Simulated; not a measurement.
# Ni2Fe2S4, PBE with on-site exact exchange: a self-consistent calculation at fixed positions

Program: an electronic-structure code (development build), plane waves with its own PAW datasets. The cell is a known structure type with other elements put in, at an estimated volume. It was generated, and needn't be a real material.

## Input

Lengths are in Å, energies in eV and positions fractional. Keys for the starting density, mixing and convergence are left out.

```yaml
crystal:
  lattice:
    - [0.0, 5.28881239, 0.0]
    - [5.28881239, 0.0, 0.0]
    - [2.6444062, 2.6444062, -5.21270617]
  atoms:
    - { symbol: Ni, position: [0.0, 0.0, 0.0], spin: -2.0 }
    - { symbol: Ni, position: [0.75, 0.25, 0.5], spin: -2.0 }
    - { symbol: Fe, position: [0.5, 0.5, 0.0], spin: 4.0 }
    - { symbol: Fe, position: [0.25, 0.75, 0.5], spin: 4.0 }
    - { symbol: S, position: [0.375, 0.3779, 0.75] }
    - { symbol: S, position: [0.6221, 0.125, 0.25] }
    - { symbol: S, position: [0.875, 0.8721, 0.75] }
    - { symbol: S, position: [0.1279, 0.625, 0.25] }
kpoints:
  mp_grid: { grid: [4, 4, 4], shift: [0.0, 0.0, 0.5] }
magnetization:
  spin_polarized: true
scf:
  occupations: { method: fermi_dirac }
hamiltonian:
  pseudopotentials: { kind: paw }
  xc: pbe
  hubbard:
    projectors: all-electron-ortho-atomic
    sites:
      - { species: Fe, l: d, exx: { coeff: 0.28 } }
      - { species: Ni, l: d, exx: { coeff: 0.19 } }
basis:
  ecutwfc: 420
```

## Result

- Free energy: -24216.5701 eV per cell, -3027.0713 eV per atom (its zero depends on the PAW datasets)
- Energy extrapolated to zero smearing: -24216.5679 eV per cell
- Valence electrons: 92
- k-points at the start of the run: 32 (the crystal's symmetry wasn't imposed)
- Spin: collinear
- Total spin moment of the cell: about 4.0 μB

Electrons near each atom are the smooth valence density's integral over a sphere (radii in Å: Ni 1.38, Fe 1.40, S 1.32). The spheres may overlap, only waves up to 11 Å⁻¹ are summed, and the values aren't ionic charges. The spin moments are the program's own, from other spheres that don't overlap.

| Atom | Electrons | Spin moment, μB |
|---|---|---|
| Ni 1 | 17.55 | -1.50 |
| Ni 2 | 17.55 | -1.50 |
| Fe 3 | 15.62 | 3.35 |
| Fe 4 | 15.62 | 3.35 |
| S 5 | 5.61 | -0.06 |
| S 6 | 5.61 | -0.07 |
| S 7 | 5.63 | -0.02 |
| S 8 | 5.61 | -0.07 |

Long-wave Fourier components of the smooth valence density, as its integral over the cell times exp(-iG·r), in electrons:

| h k l | d, Å | Re | Im |
|---|---|---|---|
| 0 1 1 | 4.717 | 2.06 | 2.00 |
| 1 0 1 | 4.717 | 2.03 | -2.07 |
| 0 1 0 | 4.717 | 2.04 | -2.02 |
| 1 0 0 | 4.717 | 2.02 | 2.06 |
| 1 1 1 | 3.740 | -0.03 | -0.04 |
| 1 -1 0 | 3.740 | 0.03 | -0.04 |
| 1 1 2 | 3.039 | 49.7 | -11.0 |
| 1 -1 1 | 3.039 | 49.7 | 11.0 |
| 1 -1 -1 | 3.039 | 49.8 | -10.9 |
| 1 1 0 | 3.039 | 49.8 | 10.9 |
| 0 1 2 | 2.904 | 2.22 | -2.21 |
| 1 0 2 | 2.904 | 2.09 | 2.16 |
| 0 1 -1 | 2.904 | 2.27 | 2.15 |
| 1 0 -1 | 2.904 | 2.18 | -2.25 |

This state isn't known to be the ground state.
